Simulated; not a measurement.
# O5Cu3LuBa2, PBE: a self-consistent calculation at fixed positions

Program: an electronic-structure code (development build), plane waves with its own PAW datasets. The cell is a crystal's, with a point defect. It was generated, and needn't be a real material.

## Input

Lengths are in Å, energies in eV and positions fractional. Keys for the starting density, mixing and convergence are left out.

```yaml
crystal:
  lattice:
    - [3.991342, 0.046965, -0.059723]
    - [0.046965, 3.809333, 0.084371]
    - [-0.184167, 0.260172, 11.910028]
  atoms:
    - { symbol: O, position: [0.976132, 0.011284, 0.15155] }
    - { symbol: O, position: [0.042684, 0.006124, 0.855103] }
    - { symbol: Cu, position: [0.990078, 0.02858, 0.365642] }
    - { symbol: Cu, position: [0.980694, 0.023071, 0.634531] }
    - { symbol: Lu, position: [0.493356, 0.485962, 0.505784] }
    - { symbol: Ba, position: [0.486838, 0.492128, 0.19734] }
    - { symbol: Ba, position: [0.487984, 0.525343, 0.799793] }
    - { symbol: Cu, position: [0.991549, 0.993704, 0.01005] }
    - { symbol: O, position: [0.995804, 0.476055, 0.380723] }
    - { symbol: O, position: [0.488489, 0.989976, 0.387094] }
    - { symbol: O, position: [0.489994, 0.993366, 0.616845] }
kpoints:
  mp_grid: { grid: [5, 5, 2], shift: [0.0, 0.5, 0.5] }
magnetization:
  spin_polarized: false
scf:
  occupations: { method: fermi_dirac }
  lower_state_search: "off"
hamiltonian:
  pseudopotentials: { kind: paw }
  xc: pbe
basis:
  ecutwfc: 420
```

## Result

- Free energy: -49350.0330 eV per cell, -4486.3666 eV per atom (its zero depends on the PAW datasets)
- Energy extrapolated to zero smearing: -49349.9843 eV per cell
- Valence electrons: 132
- k-points at the start of the run: 25
- Spin: not polarised

Electrons near each atom are the smooth valence density's integral over a sphere (radii in Å: O 0.95, Cu 1.40, Lu 1.40, Ba 1.40). The spheres may overlap, only waves up to 11 Å⁻¹ are summed, and the values aren't ionic charges.

| Atom | Electrons |
|---|---|
| O 1 | 5.70 |
| O 2 | 5.59 |
| Cu 3 | 19.35 |
| Cu 4 | 18.57 |
| Lu 5 | 22.89 |
| Ba 6 | 7.39 |
| Ba 7 | 7.39 |
| Cu 8 | 19.39 |
| O 9 | 5.72 |
| O 10 | 5.67 |
| O 11 | 5.67 |

Long-wave Fourier components of the smooth valence density, as its integral over the cell times exp(-iG·r), in electrons:

| h k l | d, Å | Re | Im |
|---|---|---|---|
| 0 0 1 | 11.897 | -30.6 | -4.33 |
| 0 0 2 | 5.949 | 22.2 | 1.73 |
| 1 0 0 | 3.989 | 23.3 | 1.01 |
| 0 0 3 | 3.966 | 13.3 | -4.77 |
| 1 0 -1 | 3.818 | 19.8 | 4.93 |
| 0 1 0 | 3.806 | 33.6 | -6.46 |
| 1 0 1 | 3.747 | 21.9 | -5.92 |
| 0 1 1 | 3.672 | 11.5 | 7.45 |
| 0 1 -1 | 3.579 | 14.9 | 3.83 |
| 1 0 -2 | 3.362 | -6.39 | -4.04 |
| 0 1 2 | 3.273 | -1.54 | -5.71 |
| 1 0 2 | 3.266 | -0.96 | 4.45 |
| 0 1 -2 | 3.143 | -2.57 | 4.42 |
| 0 0 4 | 2.974 | -15.8 | -4.27 |

This state isn't known to be the ground state.
